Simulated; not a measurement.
# AgSb3, r2SCAN with spin-orbit coupling: a self-consistent calculation at fixed positions

Program: an electronic-structure code (development build), plane waves with its own PAW datasets. The cell is a known structure type with other elements put in, at an estimated volume. It was generated, and needn't be a real material.

## Input

Lengths are in Å, energies in eV and positions fractional. Keys for the starting density, mixing and convergence are left out.

```yaml
crystal:
  lattice:
    - [4.517896, 0.0, 0.0]
    - [0.0, 4.517896, 0.0]
    - [0.0, 0.0, 4.517896]
  atoms:
    - { symbol: Ag, position: [0.0, 0.0, 0.0] }
    - { symbol: Sb, position: [0.0, 0.5, 0.5] }
    - { symbol: Sb, position: [0.5, 0.0, 0.5] }
    - { symbol: Sb, position: [0.5, 0.5, 0.0] }
kpoints:
  mp_grid: { grid: [4, 4, 4], shift: [0.0, 0.0, 0.0] }
magnetization:
  noncollinear: true
  spin_orbit: true
scf:
  occupations: { method: fermi_dirac }
hamiltonian:
  pseudopotentials: { kind: paw_fr }
  xc: r2scan
basis:
  ecutwfc: 500
```

## Result

- Free energy: -27059.3335 eV per cell, -6764.8334 eV per atom (its zero depends on the PAW datasets)
- Energy extrapolated to zero smearing: -27059.2845 eV per cell
- Valence electrons: 64
- k-points at the start of the run: 10
- Spin: spinor wavefunctions, with every site's spin moment under 0.01 μB

Electrons near each atom are the smooth valence density's integral over a sphere (radii in Å: Ag 1.40, Sb 1.40). The spheres may overlap, only waves up to 11 Å⁻¹ are summed, and the values aren't ionic charges.

| Atom | Electrons |
|---|---|
| Ag 1 | 18.00 |
| Sb 2 | 13.05 |
| Sb 3 | 13.05 |
| Sb 4 | 13.05 |

Long-wave Fourier components of the smooth valence density, as its integral over the cell times exp(-iG·r), in electrons:

| h k l | d, Å | Re | Im |
|---|---|---|---|
| 0 0 1 | 4.518 | 4.18 | 0.00 |
| 0 1 0 | 4.518 | 4.18 | 0.00 |
| 1 0 0 | 4.518 | 4.18 | 0.00 |
| 0 1 1 | 3.195 | 3.87 | 0.00 |
| 0 1 -1 | 3.195 | 3.87 | 0.00 |
| 1 0 1 | 3.195 | 3.87 | 0.00 |
| 1 0 -1 | 3.195 | 3.87 | 0.00 |
| 1 1 0 | 3.195 | 3.87 | 0.00 |
| 1 -1 0 | 3.195 | 3.87 | 0.00 |
| 1 1 1 | 2.608 | 34.7 | 0.00 |
| 1 1 -1 | 2.608 | 34.7 | 0.00 |
| 1 -1 1 | 2.608 | 34.7 | 0.00 |
| 1 -1 -1 | 2.608 | 34.7 | 0.00 |
| 0 0 2 | 2.259 | 29.9 | 0.00 |

This state isn't known to be the ground state.
